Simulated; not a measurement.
# Pt3Bi3Gd3, r2SCAN: a self-consistent calculation at fixed positions

Program: an electronic-structure code (development build), plane waves with its own PAW datasets. The cell is a known structure type with other elements put in, at an estimated volume. It was generated, and needn't be a real material.

## Input

Lengths are in Å, energies in eV and positions fractional. Keys for the starting density, mixing and convergence are left out.

```yaml
crystal:
  lattice:
    - [3.955761, 6.851578, 0.0]
    - [-3.955761, 6.851578, 0.0]
    - [0.0, 0.0, 4.092094]
  atoms:
    - { symbol: Pt, position: [0.0, 0.0, 0.5] }
    - { symbol: Bi, position: [0.245, 0.755, 0.0] }
    - { symbol: Bi, position: [0.755, 0.0, 0.0] }
    - { symbol: Bi, position: [0.0, 0.245, 0.0] }
    - { symbol: Gd, position: [0.585, 0.415, 0.5] }
    - { symbol: Gd, position: [0.415, 0.0, 0.5] }
    - { symbol: Gd, position: [0.0, 0.585, 0.5] }
    - { symbol: Pt, position: [0.3333, 0.3334, 0.0] }
    - { symbol: Pt, position: [0.6667, 0.6666, 0.0] }
kpoints:
  mp_grid: { grid: [3, 3, 5], shift: [0.0, 0.0, 0.0] }
magnetization:
  spin_polarized: false
scf:
  occupations: { method: fermi_dirac }
  lower_state_search: standard
hamiltonian:
  pseudopotentials: { kind: paw }
  xc: r2scan
basis:
  ecutwfc: 500
```

## Result

- Free energy: -102866.6561 eV per cell, -11429.6285 eV per atom (its zero depends on the PAW datasets)
- Energy extrapolated to zero smearing: -102866.4431 eV per cell
- Valence electrons: 153
- k-points at the start of the run: 23 (the crystal's symmetry wasn't imposed)
- Spin: not polarised

Electrons near each atom are the smooth valence density's integral over a sphere (radii in Å: Pt 1.40, Bi 1.40, Gd 1.40). The spheres may overlap, only waves up to 11 Å⁻¹ are summed, and the values aren't ionic charges.

| Atom | Electrons |
|---|---|
| Pt 1 | 17.13 |
| Bi 2 | 12.95 |
| Bi 3 | 12.96 |
| Bi 4 | 12.95 |
| Gd 5 | 15.81 |
| Gd 6 | 15.81 |
| Gd 7 | 15.81 |
| Pt 8 | 16.97 |
| Pt 9 | 16.97 |

Long-wave Fourier components of the smooth valence density, as the integral over the cell of the density times exp(-iG·r), in electrons:

| h k l | d, Å | Re | Im |
|---|---|---|---|
| 0 1 0 | 6.852 | 2.35 | 0.00 |
| 1 0 0 | 6.852 | 2.37 | 0.00 |
| 1 1 0 | 6.852 | 2.37 | 0.00 |
| 0 0 1 | 4.092 | 5.73 | 0.00 |
| 1 -1 0 | 3.956 | 15.0 | -4.70 |
| 1 2 0 | 3.956 | 15.0 | -4.70 |
| 2 1 0 | 3.956 | 15.0 | 4.70 |
| 0 1 1 | 3.513 | -6.60 | 0.00 |
| 0 1 -1 | 3.513 | -6.60 | 0.00 |
| 1 0 1 | 3.513 | -6.59 | 0.00 |
| 1 0 -1 | 3.513 | -6.59 | 0.00 |
| 1 1 1 | 3.513 | -6.59 | 0.00 |
| 1 1 -1 | 3.513 | -6.59 | 0.00 |
| 0 2 0 | 3.426 | 13.9 | 0.00 |

This state isn't known to be the ground state. Spin polarisation was switched off, and a magnetic state may lie much lower.
